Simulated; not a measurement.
# N2Bi4, r2SCAN: a self-consistent calculation at fixed positions

Program: an electronic-structure code (development build), plane waves with its own PAW datasets. The cell is a known structure type with other elements put in, at an estimated volume. It was generated, and needn't be a real material.

## Input

Lengths are in Å, energies in eV and positions fractional. Keys for the starting density, mixing and convergence are left out.

```yaml
crystal:
  lattice:
    - [-3.11145, 3.11145, 2.661622]
    - [3.11145, -3.11145, 2.661622]
    - [3.11145, 3.11145, -2.661622]
  atoms:
    - { symbol: "N", position: [0.25, 0.25, 0.0] }
    - { symbol: "N", position: [0.75, 0.75, 0.0] }
    - { symbol: Bi, position: [0.6529, 0.1529, 0.8058] }
    - { symbol: Bi, position: [0.1529, 0.3471, 0.5] }
    - { symbol: Bi, position: [0.3471, 0.8471, 0.1942] }
    - { symbol: Bi, position: [0.8471, 0.6529, 0.5] }
kpoints:
  mp_grid: { grid: [5, 5, 4], shift: [0.5, 0.5, 0.5] }
magnetization:
  spin_polarized: false
scf:
  occupations: { method: fermi_dirac, width: 0.0281 }
  lower_state_search: "off"
hamiltonian:
  pseudopotentials: { kind: paw }
  xc: r2scan
basis:
  ecutwfc: 500
```

## Result

- Free energy: -50403.3201 eV per cell, -8400.5533 eV per atom (its zero depends on the PAW datasets)
- Energy extrapolated to zero smearing: -50403.3160 eV per cell
- Valence electrons: 70
- k-points at the start of the run: 30
- Spin: not polarised

Electrons near each atom are the smooth valence density's integral over a sphere (radii in Å: N 1.02, Bi 1.40). The spheres may overlap, only waves up to 11 Å⁻¹ are summed, and the values aren't ionic charges.

| Atom | Electrons |
|---|---|
| N 1 | 4.56 |
| N 2 | 4.56 |
| Bi 3 | 12.96 |
| Bi 4 | 12.95 |
| Bi 5 | 12.96 |
| Bi 6 | 12.95 |

Long-wave Fourier components of the smooth valence density, as its integral over the cell times exp(-iG·r), in electrons:

| h k l | d, Å | Re | Im |
|---|---|---|---|
| 0 0 1 | 4.400 | -5.62 | 0.00 |
| 1 -1 0 | 4.400 | -5.65 | 0.00 |
| 1 -1 1 | 3.111 | -4.14 | 0.00 |
| 1 -1 -1 | 3.111 | -4.14 | 0.00 |
| 1 1 -1 | 2.662 | 21.3 | 0.00 |
| 0 1 1 | 2.466 | 19.0 | 0.00 |
| 0 1 -2 | 2.466 | -19.0 | 0.00 |
| 1 0 1 | 2.466 | -19.0 | 0.00 |
| 1 0 -2 | 2.466 | 19.0 | 0.00 |
| 1 -2 0 | 2.466 | -19.0 | 0.00 |
| 1 -2 1 | 2.466 | 19.0 | 0.00 |
| 2 -1 0 | 2.466 | 19.0 | 0.00 |
| 2 -1 -1 | 2.466 | -19.0 | 0.00 |
| 0 2 -1 | 2.277 | -12.2 | 0.00 |

This state isn't known to be the ground state.
